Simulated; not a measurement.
# Y3Ag3Mg3, PBE: a self-consistent calculation at fixed positions

Program: an electronic-structure code (development build), plane waves with its own PAW datasets. The cell is strained, with displaced atoms. It was generated, and needn't be a real material.

## Input

Lengths are in Å, energies in eV and positions fractional. Keys for the starting density, mixing and convergence are left out.

```yaml
crystal:
  lattice:
    - [3.704983, 6.541523, -0.034851]
    - [-3.923185, 6.667502, -0.016007]
    - [-0.010179, -0.01586, 4.076225]
  atoms:
    - { symbol: "Y", position: [0.59079, 0.385543, 0.509914] }
    - { symbol: "Y", position: [0.402928, 0.973148, 0.437189] }
    - { symbol: "Y", position: [0.961242, 0.613282, 0.494122] }
    - { symbol: Ag, position: [0.337467, 0.352048, 0.972803] }
    - { symbol: Ag, position: [0.689848, 0.64459, 0.048224] }
    - { symbol: Ag, position: [0.986151, 0.963339, 0.495757] }
    - { symbol: Mg, position: [0.262235, 0.752765, 0.065646] }
    - { symbol: Mg, position: [0.718322, 0.013185, 0.941869] }
    - { symbol: Mg, position: [0.002385, 0.223557, 0.001758] }
kpoints:
  mp_grid: { grid: [3, 3, 5], shift: [0.0, 0.0, 0.0] }
magnetization:
  spin_polarized: false
scf:
  occupations: { method: fermi_dirac, width: 0.1074 }
  lower_state_search: "off"
hamiltonian:
  pseudopotentials: { kind: paw }
  xc: pbe
basis:
  ecutwfc: 420
```

## Result

- Free energy: -40090.4551 eV per cell, -4454.4950 eV per atom (its zero depends on the PAW datasets)
- Energy extrapolated to zero smearing: -40090.3156 eV per cell
- Valence electrons: 120
- k-points at the start of the run: 23
- Spin: not polarised

Electrons near each atom are the smooth valence density's integral over a sphere (radii in Å: Y 1.40, Ag 1.40, Mg 1.40). The spheres may overlap, only waves up to 11 Å⁻¹ are summed, and the values aren't ionic charges.

| Atom | Electrons |
|---|---|
| Y 1 | 8.85 |
| Y 2 | 8.85 |
| Y 3 | 8.89 |
| Ag 4 | 18.16 |
| Ag 5 | 18.26 |
| Ag 6 | 18.25 |
| Mg 7 | 9.09 |
| Mg 8 | 9.10 |
| Mg 9 | 8.96 |

Long-wave Fourier components of the smooth valence density, as its integral over the cell times exp(-iG·r), in electrons:

| h k l | d, Å | Re | Im |
|---|---|---|---|
| 0 1 0 | 6.700 | 1.81 | 4.62 |
| 1 1 0 | 6.602 | 5.04 | 4.80 |
| 1 0 0 | 6.510 | 2.11 | 4.44 |
| 0 0 1 | 4.076 | 16.7 | -5.32 |
| 1 2 0 | 3.868 | 28.8 | 2.30 |
| 1 -1 0 | 3.812 | 26.4 | -3.72 |
| 2 1 0 | 3.758 | 23.0 | -6.33 |
| 0 1 1 | 3.483 | -8.56 | -4.75 |
| 0 1 -1 | 3.481 | -27.1 | -6.77 |
| 1 1 -1 | 3.481 | -4.00 | -3.62 |
| 1 0 -1 | 3.468 | -15.2 | -3.13 |
| 1 1 1 | 3.456 | -24.6 | -4.13 |
| 1 0 1 | 3.442 | -17.6 | -1.26 |
| 0 2 0 | 3.350 | 5.00 | 4.47 |

This state isn't known to be the ground state.
